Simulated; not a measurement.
# La3SeIn, BLYP: a self-consistent calculation at fixed positions

Program: an electronic-structure code (development build), plane waves with its own PAW datasets. The cell is a known structure type with other elements put in, at an estimated volume. It was generated, and needn't be a real material.

## Input

Lengths are in Å, energies in eV and positions fractional. Keys for the starting density, mixing and convergence are left out.

```yaml
crystal:
  lattice:
    - [5.428242, 0.0, 0.0]
    - [0.0, 5.428242, 0.0]
    - [0.0, 0.0, 5.428242]
  atoms:
    - { symbol: La, position: [0.5, 0.5, 0.0] }
    - { symbol: La, position: [0.0, 0.5, 0.5] }
    - { symbol: La, position: [0.5, 0.0, 0.5] }
    - { symbol: Se, position: [0.5, 0.5, 0.5] }
    - { symbol: In, position: [0.0, 0.0, 0.0] }
kpoints:
  mp_grid: { grid: [4, 4, 4], shift: [0.5, 0.5, 0.5] }
magnetization:
  spin_polarized: false
scf:
  occupations: { method: fermi_dirac }
  lower_state_search: "off"
hamiltonian:
  pseudopotentials: { kind: paw }
  xc: blyp
basis:
  ecutwfc: 420
```

## Result

- Free energy: -29903.6888 eV per cell, -5980.7378 eV per atom (its zero depends on the PAW datasets)
- Energy extrapolated to zero smearing: -29903.6077 eV per cell
- Valence electrons: 62
- k-points at the start of the run: 4
- Spin: not polarised

Electrons near each atom are the smooth valence density's integral over a sphere (radii in Å: La 1.40, Se 1.40, In 1.40). The spheres may overlap, only waves up to 11 Å⁻¹ are summed, and the values aren't ionic charges.

| Atom | Electrons |
|---|---|
| La 1 | 8.35 |
| La 2 | 8.35 |
| La 3 | 8.35 |
| Se 4 | 15.74 |
| In 5 | 11.42 |

Long-wave Fourier components of the smooth valence density, as its integral over the cell times exp(-iG·r), in electrons:

| h k l | d, Å | Re | Im |
|---|---|---|---|
| 0 0 1 | 5.428 | -11.0 | 0.00 |
| 0 1 0 | 5.428 | -11.0 | 0.00 |
| 1 0 0 | 5.428 | -11.0 | 0.00 |
| 0 1 1 | 3.838 | 16.1 | 0.00 |
| 0 1 -1 | 3.838 | 16.1 | 0.00 |
| 1 0 1 | 3.838 | 16.1 | 0.00 |
| 1 0 -1 | 3.838 | 16.1 | 0.00 |
| 1 1 0 | 3.838 | 16.1 | 0.00 |
| 1 -1 0 | 3.838 | 16.1 | 0.00 |
| 1 1 1 | 3.134 | 9.47 | 0.00 |
| 1 1 -1 | 3.134 | 9.47 | 0.00 |
| 1 -1 1 | 3.134 | 9.47 | 0.00 |
| 1 -1 -1 | 3.134 | 9.47 | 0.00 |
| 0 0 2 | 2.714 | 27.0 | 0.00 |

This state isn't known to be the ground state.
